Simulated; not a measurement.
# Bi2Ni2O6, a composed functional: a self-consistent calculation at fixed positions

Program: an electronic-structure code (development build), plane waves with its own PAW datasets. The cell is a known structure type with other elements put in, at an estimated volume. It was generated, and needn't be a real material.

## Input

Lengths are in Å, energies in eV and positions fractional. Keys for the starting density, mixing and convergence are left out.

```yaml
crystal:
  lattice:
    - [2.78223652, 4.81896891, 0.0]
    - [-2.78223652, 4.81896891, 0.0]
    - [0.0, -3.21264561, 4.61620204]
  atoms:
    - { symbol: Bi, position: [0.0, 0.0, 0.0] }
    - { symbol: Bi, position: [0.5, 0.5, 0.5] }
    - { symbol: Ni, position: [0.22083, 0.22083, 0.66249] }
    - { symbol: Ni, position: [0.72083, 0.72083, 0.16249] }
    - { symbol: O, position: [0.40086, 0.52216, 0.85798] }
    - { symbol: O, position: [0.93496, 0.40086, 0.85798] }
    - { symbol: O, position: [0.52216, 0.93496, 0.85798] }
    - { symbol: O, position: [0.43496, 0.02216, 0.35798] }
    - { symbol: O, position: [0.02216, 0.90086, 0.35798] }
    - { symbol: O, position: [0.90086, 0.43496, 0.35798] }
kpoints:
  mp_grid: { grid: [4, 4, 4], shift: [0.0, 0.0, 0.5] }
magnetization:
  spin_polarized: false
scf:
  occupations: { method: fermi_dirac, width: 0.0477 }
  lower_state_search: "off"
hamiltonian:
  pseudopotentials: { kind: paw }
  xc:
    exchange: { pbe: { weight: 1.0, kappa: 0.608, mu: 0.2674 } }
    correlation: pbe
basis:
  ecutwfc: 420
```

## Result

- Free energy: -40049.3315 eV per cell, -4004.9331 eV per atom (its zero depends on the PAW datasets)
- Energy extrapolated to zero smearing: -40049.3084 eV per cell
- Valence electrons: 102
- k-points at the start of the run: 10
- Spin: not polarised

Electrons near each atom are the smooth valence density's integral over a sphere (radii in Å: Bi 1.40, Ni 1.38, O 0.95). The spheres may overlap, only waves up to 11 Å⁻¹ are summed, and the values aren't ionic charges.

| Atom | Electrons |
|---|---|
| Bi 1 | 12.64 |
| Bi 2 | 12.64 |
| Ni 3 | 17.96 |
| Ni 4 | 17.96 |
| O 5 | 5.61 |
| O 6 | 5.61 |
| O 7 | 5.61 |
| O 8 | 5.61 |
| O 9 | 5.61 |
| O 10 | 5.61 |

Long-wave Fourier components of the smooth valence density, as the integral over the cell of the density times exp(-iG·r), in electrons:

| h k l | d, Å | Re | Im |
|---|---|---|---|
| 1 1 0 | 3.955 | -14.1 | -17.4 |
| 0 1 -1 | 3.955 | -14.1 | 17.4 |
| 1 0 -1 | 3.955 | -14.1 | 17.4 |
| 0 1 1 | 2.812 | 29.5 | 11.4 |
| 1 0 1 | 2.812 | 29.5 | 11.4 |
| 1 1 -2 | 2.812 | 29.5 | -11.4 |
| 1 2 -1 | 2.782 | 30.9 | 0.00 |
| 1 -1 0 | 2.782 | 30.9 | 0.00 |
| 2 1 -1 | 2.782 | 30.9 | 0.00 |
| 1 2 0 | 2.383 | -8.24 | 6.61 |
| 1 2 -2 | 2.383 | 8.24 | 6.61 |
| 1 -1 1 | 2.383 | -8.24 | 6.61 |
| 1 -1 -1 | 2.383 | 8.24 | 6.61 |
| 2 1 0 | 2.383 | 8.24 | -6.61 |

This state isn't known to be the ground state. Spin polarisation was switched off, and a magnetic state may lie much lower.
